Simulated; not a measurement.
# Sn4As8Zn4, PBE: a self-consistent calculation at fixed positions

Program: an electronic-structure code (development build), plane waves with its own PAW datasets. The cell is a slab in vacuum. It was generated, and needn't be a real material.

## Input

Lengths are in Å, energies in eV and positions fractional. Keys for the starting density, mixing and convergence are left out.

```yaml
crystal:
  lattice:
    - [7.039681, 0.0, 0.0]
    - [2.282878, 5.270098, 0.0]
    - [0.0, 0.0, 21.522464]
  atoms:
    - { symbol: Sn, position: [0.125953, 0.436933, 0.07358] }
    - { symbol: Sn, position: [0.51941, 0.238827, 0.31289] }
    - { symbol: Sn, position: [0.726721, 0.139282, 0.132534] }
    - { symbol: Sn, position: [0.124956, 0.932042, 0.366997] }
    - { symbol: As, position: [0.823198, 0.337363, 0.040809] }
    - { symbol: As, position: [0.211302, 0.144875, 0.279268] }
    - { symbol: As, position: [0.627316, 0.454053, 0.224091] }
    - { symbol: As, position: [0.013634, 0.259989, 0.462461] }
    - { symbol: As, position: [0.031466, 0.725387, 0.164869] }
    - { symbol: As, position: [0.430746, 0.52273, 0.405582] }
    - { symbol: As, position: [0.435733, 0.011667, 0.104213] }
    - { symbol: As, position: [0.814033, 0.830446, 0.343321] }
    - { symbol: Zn, position: [0.333124, 0.842391, 0.193816] }
    - { symbol: Zn, position: [0.713845, 0.644478, 0.433152] }
    - { symbol: Zn, position: [0.528215, 0.73512, 0.01399] }
    - { symbol: Zn, position: [0.924542, 0.53464, 0.251521] }
kpoints:
  mp_grid: { grid: [3, 4, 1], shift: [0.0, 0.5, 0.0] }
magnetization:
  spin_polarized: false
scf:
  occupations: { method: fermi_dirac }
  lower_state_search: "off"
hamiltonian:
  pseudopotentials: { kind: paw }
  xc: pbe
basis:
  ecutwfc: 420
```

## Result

- Free energy: -76219.1405 eV per cell, -4763.6963 eV per atom (its zero depends on the PAW datasets)
- Energy extrapolated to zero smearing: -76219.0346 eV per cell
- Valence electrons: 224
- k-points at the start of the run: 6
- Spin: not polarised

Electrons near each atom are the smooth valence density's integral over a sphere (radii in Å: Sn 1.40, As 1.40, Zn 1.40). The spheres may overlap, only waves up to 11 Å⁻¹ are summed, and the values aren't ionic charges.

| Atom | Electrons |
|---|---|
| Sn 1 | 12.33 |
| Sn 2 | 12.45 |
| Sn 3 | 12.41 |
| Sn 4 | 12.39 |
| As 5 | 14.14 |
| As 6 | 14.30 |
| As 7 | 14.23 |
| As 8 | 13.79 |
| As 9 | 14.22 |
| As 10 | 14.07 |
| As 11 | 14.22 |
| As 12 | 14.21 |
| Zn 13 | 11.41 |
| Zn 14 | 11.23 |
| Zn 15 | 11.01 |
| Zn 16 | 11.44 |

Long-wave Fourier components of the smooth valence density, as its integral over the cell times exp(-iG·r), in electrons:

| h k l | d, Å | Re | Im |
|---|---|---|---|
| 0 0 1 | 21.523 | 10.4 | -147 |
| 0 0 2 | 10.761 | -10.3 | -1.82 |
| 0 0 3 | 7.174 | 9.32 | -43.3 |
| 1 0 0 | 6.460 | 1.83 | 10.6 |
| 1 0 1 | 6.187 | -8.48 | 3.25 |
| 1 0 -1 | 6.187 | -12.0 | 3.98 |
| 1 0 2 | 5.538 | 1.09 | 10.0 |
| 1 0 -2 | 5.538 | 2.81 | 9.81 |
| 0 0 4 | 5.381 | -7.17 | -3.08 |
| 0 1 0 | 5.270 | -11.8 | -3.18 |
| 1 1 0 | 5.226 | -3.39 | -27.8 |
| 0 1 1 | 5.119 | 3.37 | -0.89 |
| 0 1 -1 | 5.119 | 1.57 | -2.26 |
| 1 1 1 | 5.078 | -11.0 | 0.27 |

This state isn't known to be the ground state.
